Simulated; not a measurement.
# Ni4Sb4Br4, r2SCAN: a self-consistent calculation at fixed positions

Program: an electronic-structure code (development build), plane waves with its own PAW datasets. The cell is a known structure type with other elements put in, at an estimated volume. It was generated, and needn't be a real material.

## Input

Lengths are in Å, energies in eV and positions fractional. Keys for the starting density, mixing and convergence are left out.

```yaml
crystal:
  lattice:
    - [6.217162, 0.0, 0.0]
    - [0.0, 6.217162, 0.0]
    - [0.0, 0.0, 6.217162]
  atoms:
    - { symbol: Ni, position: [0.0001, 0.0001, 0.0001] }
    - { symbol: Ni, position: [0.4999, 0.9999, 0.5001] }
    - { symbol: Ni, position: [0.5001, 0.4999, 0.9999] }
    - { symbol: Ni, position: [0.9999, 0.5001, 0.4999] }
    - { symbol: Sb, position: [0.6208, 0.6208, 0.6208] }
    - { symbol: Sb, position: [0.8792, 0.3792, 0.1208] }
    - { symbol: Sb, position: [0.1208, 0.8792, 0.3792] }
    - { symbol: Sb, position: [0.3792, 0.1208, 0.8792] }
    - { symbol: Br, position: [0.3789, 0.3789, 0.3789] }
    - { symbol: Br, position: [0.1211, 0.6211, 0.8789] }
    - { symbol: Br, position: [0.8789, 0.1211, 0.6211] }
    - { symbol: Br, position: [0.6211, 0.8789, 0.1211] }
kpoints:
  mp_grid: { grid: [3, 3, 3], shift: [0.5, 0.5, 0.5] }
magnetization:
  spin_polarized: false
scf:
  occupations: { method: fermi_dirac }
  lower_state_search: "off"
hamiltonian:
  pseudopotentials: { kind: paw }
  xc: r2scan
basis:
  ecutwfc: 500
```

## Result

- Free energy: -60548.6813 eV per cell, -5045.7234 eV per atom (its zero depends on the PAW datasets)
- Energy extrapolated to zero smearing: -60548.5593 eV per cell
- Valence electrons: 160
- k-points at the start of the run: 4
- Spin: not polarised

Electrons near each atom are the smooth valence density's integral over a sphere (radii in Å: Ni 1.38, Sb 1.40, Br 1.40). The spheres may overlap, only waves up to 11 Å⁻¹ are summed, and the values aren't ionic charges.

| Atom | Electrons |
|---|---|
| Ni 1 | 17.67 |
| Ni 2 | 17.67 |
| Ni 3 | 17.67 |
| Ni 4 | 17.67 |
| Sb 5 | 13.13 |
| Sb 6 | 13.13 |
| Sb 7 | 13.13 |
| Sb 8 | 13.13 |
| Br 9 | 6.21 |
| Br 10 | 6.21 |
| Br 11 | 6.21 |
| Br 12 | 6.21 |

Long-wave Fourier components of the smooth valence density, as its integral over the cell times exp(-iG·r), in electrons:

| h k l | d, Å | Re | Im |
|---|---|---|---|
| 0 1 1 | 4.396 | 0.00 | -13.8 |
| 0 1 -1 | 4.396 | 0.00 | -13.8 |
| 1 0 1 | 4.396 | 0.00 | -13.8 |
| 1 0 -1 | 4.396 | 0.00 | 13.8 |
| 1 1 0 | 4.396 | 0.00 | -13.8 |
| 1 -1 0 | 4.396 | 0.00 | -13.8 |
| 1 1 1 | 3.590 | 38.0 | -8.24 |
| 1 1 -1 | 3.590 | 38.0 | 8.24 |
| 1 -1 1 | 3.590 | 38.0 | 8.24 |
| 1 -1 -1 | 3.590 | 38.0 | -8.24 |
| 0 0 2 | 3.109 | 58.1 | 0.00 |
| 0 2 0 | 3.109 | 58.1 | 0.00 |
| 2 0 0 | 3.109 | 58.1 | 0.00 |
| 0 1 2 | 2.780 | 0.00 | 16.6 |

This state isn't known to be the ground state.
